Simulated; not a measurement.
# Se2Mn2, PBE with spin-orbit coupling: a self-consistent calculation at fixed positions

Program: an electronic-structure code (development build), plane waves with its own PAW datasets. The cell is a known structure type with other elements put in, then strained and with its atoms displaced. It was generated, and needn't be a real material.

## Input

Lengths are in Å, energies in eV and positions fractional. Keys for the starting density, mixing and convergence are left out.

```yaml
crystal:
  lattice:
    - [2.023583, 3.551762, 0.031332]
    - [-2.01079, 3.544376, -0.006363]
    - [0.055166, 0.021097, 5.963252]
  atoms:
    - { symbol: Se, position: [0.336007, 0.293394, 0.228295] }
    - { symbol: Se, position: [0.660328, 0.666143, 0.7193] }
    - { symbol: Mn, position: [0.02902, 0.943707, 0.003318], spin: 4.5, spin_axis: [0.00925, 0.00354, 0.99995] }
    - { symbol: Mn, position: [0.944748, 0.059273, 0.462029], spin: -4.5, spin_axis: [0.00925, 0.00354, 0.99995] }
kpoints:
  mp_grid: { grid: [5, 5, 3], shift: [0.0, 0.0, 0.5] }
magnetization:
  noncollinear: true
  spin_orbit: true
scf:
  occupations: { method: fermi_dirac }
hamiltonian:
  pseudopotentials: { kind: paw_fr }
  xc: pbe
basis:
  ecutwfc: 420
```

## Result

- Free energy: -18737.8238 eV per cell, -4684.4560 eV per atom (its zero depends on the PAW datasets)
- Energy extrapolated to zero smearing: -18737.8203 eV per cell
- Valence electrons: 62
- k-points at the start of the run: 75
- Spin: spinor wavefunctions
- Total spin moment of the cell: about (0.0, 0.0, 0.0) μB

Electrons near each atom are the smooth valence density's integral over a sphere (radii in Å: Se 1.40, Mn 1.40). The spheres may overlap, only waves up to 11 Å⁻¹ are summed, and the values aren't ionic charges. The spin moments are the program's own, under a smooth weight round each atom that overlaps its neighbours', so an atom can show some of a neighbour's spin and they needn't add up to the total.

| Atom | Electrons | Spin moment (x, y, z), μB |
|---|---|---|
| Se 1 | 15.10 | 0.00, 0.00, 0.00 |
| Se 2 | 15.00 | -0.01, 0.01, -0.01 |
| Mn 3 | 13.88 | 3.40, -1.45, 1.13 |
| Mn 4 | 13.97 | -3.37, 1.44, -1.12 |

Long-wave Fourier components of the smooth valence density, as its integral over the cell times exp(-iG·r), in electrons:

| h k l | d, Å | Re | Im |
|---|---|---|---|
| 0 0 1 | 5.962 | -0.43 | -3.54 |
| 1 1 0 | 3.548 | 8.54 | -0.30 |
| 1 0 0 | 3.512 | 9.02 | 1.64 |
| 0 1 0 | 3.502 | 11.7 | -1.38 |
| 1 1 1 | 3.058 | 17.6 | 4.80 |
| 1 0 1 | 3.053 | -16.6 | -11.1 |
| 1 1 -1 | 3.040 | -17.4 | 5.20 |
| 0 1 -1 | 3.036 | 21.6 | 9.08 |
| 0 1 1 | 3.003 | -19.4 | -0.97 |
| 1 0 -1 | 3.001 | 18.6 | -5.64 |
| 0 0 2 | 2.981 | -1.12 | -2.73 |
| 1 0 2 | 2.295 | 23.6 | 7.75 |
| 1 1 2 | 2.290 | 24.5 | 9.03 |
| 0 1 -2 | 2.284 | 19.2 | -4.30 |

This state isn't known to be the ground state.
